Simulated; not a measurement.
# Ni3Al3B3, r2SCAN: a self-consistent calculation at fixed positions

Program: an electronic-structure code (development build), plane waves with its own PAW datasets. The cell is a known structure type with other elements put in, at an estimated volume. It was generated, and needn't be a real material.

## Input

Lengths are in Å, energies in eV and positions fractional. Keys for the starting density, mixing and convergence are left out.

```yaml
crystal:
  lattice:
    - [5.731719, 0.0, 0.0]
    - [-2.86586, 4.963818, 0.0]
    - [0.0, 0.0, 3.302256]
  atoms:
    - { symbol: Ni, position: [0.0, 0.0, 0.5] }
    - { symbol: Al, position: [0.2458, 0.0, 0.0] }
    - { symbol: Al, position: [0.7542, 0.7542, 0.0] }
    - { symbol: Al, position: [0.0, 0.2458, 0.0] }
    - { symbol: Ni, position: [0.3333, 0.6667, 0.0] }
    - { symbol: Ni, position: [0.6667, 0.3333, 0.0] }
    - { symbol: B, position: [0.5489, 0.0, 0.5] }
    - { symbol: B, position: [0.4511, 0.4511, 0.5] }
    - { symbol: B, position: [0.0, 0.5489, 0.5] }
kpoints:
  mp_grid: { grid: [4, 4, 5], shift: [0.0, 0.0, 0.0] }
magnetization:
  spin_polarized: false
scf:
  occupations: { method: methfessel_paxton, width: 0.0852 }
  lower_state_search: "off"
hamiltonian:
  pseudopotentials: { kind: paw }
  xc: r2scan
basis:
  ecutwfc: 500
```

## Result

- Free energy: -19619.6231 eV per cell, -2179.9581 eV per atom (its zero depends on the PAW datasets)
- Energy extrapolated to zero smearing: -19619.6210 eV per cell
- Valence electrons: 72
- k-points at the start of the run: 21
- Spin: not polarised

Electrons near each atom are the smooth valence density's integral over a sphere (radii in Å: Ni 1.38, Al 1.40, B 1.15). The spheres may overlap, only waves up to 11 Å⁻¹ are summed, and the values aren't ionic charges.

| Atom | Electrons |
|---|---|
| Ni 1 | 18.82 |
| Al 2 | 3.11 |
| Al 3 | 3.11 |
| Al 4 | 3.11 |
| Ni 5 | 18.22 |
| Ni 6 | 18.22 |
| B 7 | 2.48 |
| B 8 | 2.48 |
| B 9 | 2.48 |

Long-wave Fourier components of the smooth valence density, as its integral over the cell times exp(-iG·r), in electrons:

| h k l | d, Å | Re | Im |
|---|---|---|---|
| 1 0 0 | 4.964 | -0.17 | 0.00 |
| 0 1 0 | 4.964 | -0.17 | 0.00 |
| 1 -1 0 | 4.964 | -0.18 | 0.00 |
| 0 0 1 | 3.302 | 11.9 | 0.00 |
| 1 1 0 | 2.866 | 38.4 | 0.54 |
| 1 -2 0 | 2.866 | 38.4 | 0.54 |
| 2 -1 0 | 2.866 | 38.4 | -0.54 |
| 1 0 1 | 2.749 | -24.8 | 0.00 |
| 1 0 -1 | 2.749 | -24.8 | 0.00 |
| 0 1 1 | 2.749 | -24.8 | 0.00 |
| 0 1 -1 | 2.749 | -24.8 | 0.00 |
| 1 -1 1 | 2.749 | -24.8 | 0.00 |
| 1 -1 -1 | 2.749 | -24.8 | 0.00 |
| 2 0 0 | 2.482 | 2.34 | 0.00 |

This state isn't known to be the ground state.
